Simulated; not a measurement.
# GdCuSi3, PBE: a self-consistent calculation at fixed positions

Program: an electronic-structure code (development build), plane waves with its own PAW datasets. The cell is a known structure type with other elements put in, then strained and with its atoms displaced. It was generated, and needn't be a real material.

## Input

Lengths are in Å, energies in eV and positions fractional. Keys for the starting density, mixing and convergence are left out.

```yaml
crystal:
  lattice:
    - [-0.073574, 4.08344, 0.187929]
    - [3.961643, -0.073574, -0.099495]
    - [2.071244, 1.764657, -4.987171]
  atoms:
    - { symbol: Gd, position: [0.124212, 0.117973, 0.768161] }
    - { symbol: Cu, position: [0.507368, 0.497807, 0.976263] }
    - { symbol: Si, position: [0.843129, 0.346949, 0.288184] }
    - { symbol: Si, position: [0.370341, 0.858816, 0.265386] }
    - { symbol: Si, position: [0.724003, 0.710061, 0.531391] }
kpoints:
  mp_grid: { grid: [5, 5, 4], shift: [0.0, 0.5, 0.5] }
magnetization:
  spin_polarized: false
scf:
  occupations: { method: fermi_dirac }
  lower_state_search: "off"
hamiltonian:
  pseudopotentials: { kind: paw }
  xc: pbe
basis:
  ecutwfc: 420
```

## Result

- Free energy: -17859.2280 eV per cell, -3571.8456 eV per atom (its zero depends on the PAW datasets)
- Energy extrapolated to zero smearing: -17858.8267 eV per cell
- Valence electrons: 49
- k-points at the start of the run: 50
- Spin: not polarised

Electrons near each atom are the smooth valence density's integral over a sphere (radii in Å: Gd 1.40, Cu 1.40, Si 1.40). The spheres may overlap, only waves up to 11 Å⁻¹ are summed, and the values aren't ionic charges.

| Atom | Electrons |
|---|---|
| Gd 1 | 15.94 |
| Cu 2 | 18.95 |
| Si 3 | 3.57 |
| Si 4 | 3.54 |
| Si 5 | 3.91 |

Long-wave Fourier components of the smooth valence density, as its integral over the cell times exp(-iG·r), in electrons:

| h k l | d, Å | Re | Im |
|---|---|---|---|
| 0 0 1 | 5.011 | 15.2 | 12.4 |
| 1 0 0 | 3.897 | -7.59 | -6.11 |
| 0 1 1 | 3.741 | -6.09 | 3.85 |
| 1 0 1 | 3.654 | -6.15 | 4.32 |
| 0 1 0 | 3.621 | -7.08 | -6.87 |
| 1 -1 0 | 2.884 | 23.5 | -1.28 |
| 1 1 1 | 2.791 | 22.9 | 1.05 |
| 1 0 -1 | 2.707 | -19.4 | -5.82 |
| 1 -1 -1 | 2.616 | 13.5 | -13.5 |
| 0 1 2 | 2.615 | -18.0 | 4.02 |
| 0 0 2 | 2.505 | 3.63 | 6.07 |
| 0 1 -1 | 2.494 | -18.0 | -5.70 |
| 1 0 2 | 2.472 | -17.3 | 4.62 |
| 1 1 0 | 2.469 | 13.3 | -10.3 |

This state isn't known to be the ground state.
